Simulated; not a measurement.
# Ni2O2, PBE +U: a self-consistent calculation at fixed positions

Program: an electronic-structure code (development build), plane waves with its own PAW datasets. The cell is a known structure type with other elements put in, at an estimated volume. It was generated, and needn't be a real material.

## Input

Lengths are in Å, energies in eV and positions fractional. Keys for the starting density, mixing and convergence are left out.

```yaml
crystal:
  lattice:
    - [4.13405654, 2.06702827, 2.06702827]
    - [2.06702827, 4.13405654, 2.06702827]
    - [2.06702827, 2.06702827, 4.13405654]
  atoms:
    - { symbol: Ni, position: [0.0, 0.0, 0.0], spin: 2.0 }
    - { symbol: Ni, position: [0.5, 0.5, 0.5], spin: -2.0 }
    - { symbol: O, position: [0.25, 0.25, 0.25] }
    - { symbol: O, position: [0.75, 0.75, 0.75] }
kpoints:
  mp_grid: { grid: [7, 7, 7], shift: [0.0, 0.0, 0.0] }
magnetization:
  spin_polarized: true
scf:
  occupations: { method: fermi_dirac, width: 0.03 }
hamiltonian:
  pseudopotentials: { kind: paw }
  xc: pbe
  hubbard:
    projectors: all-electron-ortho-atomic
    sites: [{ species: Ni, l: d, u_eff: 4.7 }]
basis:
  ecutwfc: 420
```

## Result

- Free energy: -12809.9204 eV per cell, -3202.4801 eV per atom (its zero depends on the PAW datasets)
- Energy extrapolated to zero smearing: -12809.9204 eV per cell
- Valence electrons: 48
- k-points at the start of the run: 44
- Spin: collinear
- Total spin moment of the cell: about 0.0 μB

Electrons near each atom are the smooth valence density's integral over a sphere (radii in Å: Ni 1.38, O 0.95). The spheres may overlap, only waves up to 11 Å⁻¹ are summed, and the values aren't ionic charges. The spin moments are the program's own, from other spheres that don't overlap.

| Atom | Electrons | Spin moment, μB |
|---|---|---|
| Ni 1 | 17.82 | 1.61 |
| Ni 2 | 17.82 | -1.61 |
| O 3 | 5.74 | 0.00 |
| O 4 | 5.74 | 0.00 |

Long-wave Fourier components of the smooth valence density, as its integral over the cell times exp(-iG·r), in electrons:

| h k l | d, Å | Re | Im |
|---|---|---|---|
| 1 0 1 | 2.387 | 16.4 | 0.00 |
| 2 2 2 | 2.387 | 16.4 | 0.00 |
| 0 1 1 | 2.387 | 16.4 | 0.00 |
| 1 1 0 | 2.387 | 16.4 | 0.00 |
| 1 1 2 | 2.067 | 27.8 | 0.00 |
| 1 2 1 | 2.067 | 27.8 | 0.00 |
| 2 1 1 | 2.067 | 27.8 | 0.00 |
| 3 3 2 | 1.462 | 18.6 | 0.00 |
| 2 3 3 | 1.462 | 18.6 | 0.00 |
| 3 2 3 | 1.462 | 18.6 | 0.00 |
| 0 1 -1 | 1.462 | 18.6 | 0.00 |
| 1 0 -1 | 1.462 | 18.6 | 0.00 |
| 1 -1 0 | 1.462 | 18.6 | 0.00 |
| 4 3 3 | 1.246 | 9.85 | 0.00 |

This state isn't known to be the ground state.
